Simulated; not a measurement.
# Ir2O12Ba4Sr2, PBE: a self-consistent calculation at fixed positions

Program: an electronic-structure code (development build), plane waves with its own PAW datasets. The cell is a slab in vacuum. It was generated, and needn't be a real material.

## Input

Lengths are in Å, energies in eV and positions fractional. Keys for the starting density, mixing and convergence are left out.

```yaml
crystal:
  lattice:
    - [8.692129, 0.0, 0.0]
    - [0.007402, 6.120895, 0.0]
    - [0.0, 0.0, 17.807814]
  atoms:
    - { symbol: Ir, position: [0.620433, 0.872976, 0.041424] }
    - { symbol: Ir, position: [0.124511, 0.465074, 0.225958] }
    - { symbol: O, position: [0.108343, 0.594426, 0.132373] }
    - { symbol: O, position: [0.601824, 0.176168, 0.31681] }
    - { symbol: O, position: [0.626212, 0.116602, 0.118331] }
    - { symbol: O, position: [0.102867, 0.681637, 0.288989] }
    - { symbol: O, position: [0.830819, 0.89632, 0.028779] }
    - { symbol: O, position: [0.321151, 0.401829, 0.216419] }
    - { symbol: O, position: [0.602736, 0.679862, 0.121307] }
    - { symbol: O, position: [0.084286, 0.218835, 0.291496] }
    - { symbol: O, position: [0.406297, 0.868396, 0.023447] }
    - { symbol: O, position: [0.878997, 0.445471, 0.211813] }
    - { symbol: O, position: [0.128964, 0.203039, 0.137335] }
    - { symbol: O, position: [0.592969, 0.787626, 0.315115] }
    - { symbol: Ba, position: [0.370787, 0.374174, 0.038901] }
    - { symbol: Ba, position: [0.845099, 0.94717, 0.207874] }
    - { symbol: Ba, position: [0.840168, 0.403517, 0.053181] }
    - { symbol: Ba, position: [0.377251, 0.977274, 0.213478] }
    - { symbol: Sr, position: [0.113536, 0.878839, 0.038521] }
    - { symbol: Sr, position: [0.60247, 0.395978, 0.211329] }
kpoints:
  mp_grid: { grid: [2, 3, 1], shift: [0.5, 0.5, 0.0] }
magnetization:
  spin_polarized: false
scf:
  occupations: { method: fermi_dirac }
  lower_state_search: "off"
hamiltonian:
  pseudopotentials: { kind: paw }
  xc: pbe
basis:
  ecutwfc: 420
```

## Result

- Free energy: -61561.6171 eV per cell, -3078.0809 eV per atom (its zero depends on the PAW datasets)
- Energy extrapolated to zero smearing: -61561.2838 eV per cell
- Valence electrons: 166
- k-points at the start of the run: 3
- Spin: not polarised

Electrons near each atom are the smooth valence density's integral over a sphere (radii in Å: Ir 1.40, O 0.95, Ba 1.40, Sr 1.40). The spheres may overlap, only waves up to 11 Å⁻¹ are summed, and the values aren't ionic charges.

| Atom | Electrons |
|---|---|
| Ir 1 | 16.70 |
| Ir 2 | 17.16 |
| O 3 | 5.69 |
| O 4 | 5.33 |
| O 5 | 5.63 |
| O 6 | 5.64 |
| O 7 | 5.69 |
| O 8 | 5.78 |
| O 9 | 5.68 |
| O 10 | 5.47 |
| O 11 | 5.64 |
| O 12 | 5.54 |
| O 13 | 5.53 |
| O 14 | 5.26 |
| Ba 15 | 7.31 |
| Ba 16 | 7.31 |
| Ba 17 | 7.35 |
| Ba 18 | 7.35 |
| Sr 19 | 8.09 |
| Sr 20 | 8.26 |

Long-wave Fourier components of the smooth valence density, as its integral over the cell times exp(-iG·r), in electrons:

| h k l | d, Å | Re | Im |
|---|---|---|---|
| 0 0 1 | 17.808 | 76.2 | -110 |
| 0 0 2 | 8.904 | -20.3 | -56.2 |
| 1 0 0 | 8.692 | -3.90 | 2.39 |
| 1 0 1 | 7.811 | -10.8 | 2.60 |
| 1 0 -1 | 7.811 | -2.86 | 10.7 |
| 1 0 2 | 6.220 | -13.0 | 14.4 |
| 1 0 -2 | 6.220 | -17.7 | 14.8 |
| 0 1 0 | 6.121 | -1.52 | 3.56 |
| 0 0 3 | 5.936 | 8.85 | 2.47 |
| 0 1 1 | 5.788 | 0.80 | 24.3 |
| 0 1 -1 | 5.788 | 16.5 | -0.83 |
| 0 1 2 | 5.044 | 27.4 | 26.3 |
| 0 1 -2 | 5.044 | 26.3 | 18.2 |
| 1 1 0 | 5.007 | -27.5 | 10.6 |

This state isn't known to be the ground state.
